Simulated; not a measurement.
# Yb2Br4, HSE06: a self-consistent calculation at fixed positions

Program: an electronic-structure code (development build), plane waves with its own PAW datasets. The cell is strained, with displaced atoms. It was generated, and needn't be a real material.

## Input

Lengths are in Å, energies in eV and positions fractional. Keys for the starting density, mixing and convergence are left out.

```yaml
crystal:
  lattice:
    - [6.779326, -0.135163, 0.218983]
    - [-0.141279, 6.944489, -0.212857]
    - [0.144337, -0.134226, 4.606384]
  atoms:
    - { symbol: Yb, position: [0.049294, 0.011119, 0.94564], spin: 1.0 }
    - { symbol: Yb, position: [0.503203, 0.464616, 0.403445], spin: 1.0 }
    - { symbol: Br, position: [0.279518, 0.33009, 0.966383] }
    - { symbol: Br, position: [0.765956, 0.646685, 0.921924] }
    - { symbol: Br, position: [0.775308, 0.226662, 0.570216] }
    - { symbol: Br, position: [0.273208, 0.800889, 0.521243] }
kpoints:
  mp_grid: { grid: [2, 2, 2], shift: [0, 0, 0] }
magnetization:
  spin_polarized: true
scf:
  occupations: { method: fermi_dirac }
hamiltonian:
  pseudopotentials: { kind: paw }
  xc: hse06
basis:
  ecutwfc: 420
```

## Result

The hybrid ran on the mesh above. Its free energy and density were then corrected to a 3×3×4 mesh, by adding the change that a PBE run showed between the two meshes.

- Free energy: -38739.2748 eV per cell, -6456.5458 eV per atom (its zero depends on the PAW datasets)
- Valence electrons: 76
- k-points at the start of the run: 8
- Spin: collinear, with every site's spin moment under 0.01 μB

Electrons near each atom are the smooth valence density's integral over a sphere (radii in Å: Yb 1.40, Br 1.40). The spheres may overlap, only waves up to 11 Å⁻¹ are summed, and the values aren't ionic charges.

| Atom | Electrons |
|---|---|
| Yb 1 | 22.05 |
| Yb 2 | 22.12 |
| Br 3 | 6.23 |
| Br 4 | 6.11 |
| Br 5 | 6.15 |
| Br 6 | 6.15 |

Long-wave Fourier components of the smooth valence density, as the integral over the cell of the density times exp(-iG·r), in electrons:

| h k l | d, Å | Re | Im |
|---|---|---|---|
| 0 1 0 | 6.932 | -3.35 | -6.96 |
| 1 0 0 | 6.766 | -1.50 | -5.98 |
| 1 -1 0 | 4.935 | 37.8 | -10.9 |
| 1 1 0 | 4.753 | 39.4 | -5.15 |
| 0 0 1 | 4.593 | 2.21 | 1.47 |
| 0 1 -1 | 3.935 | 28.1 | -14.3 |
| 1 0 1 | 3.914 | 31.7 | 11.2 |
| 0 1 1 | 3.731 | 24.7 | 16.7 |
| 1 0 -1 | 3.696 | 31.3 | -22.2 |
| 1 -1 1 | 3.517 | 14.6 | -6.03 |
| 0 2 0 | 3.466 | 24.4 | 5.90 |
| 2 0 0 | 3.383 | 18.6 | -6.91 |
| 1 1 1 | 3.309 | -5.34 | -11.3 |
| 1 1 -1 | 3.297 | -14.9 | -2.58 |

This state isn't known to be the ground state.
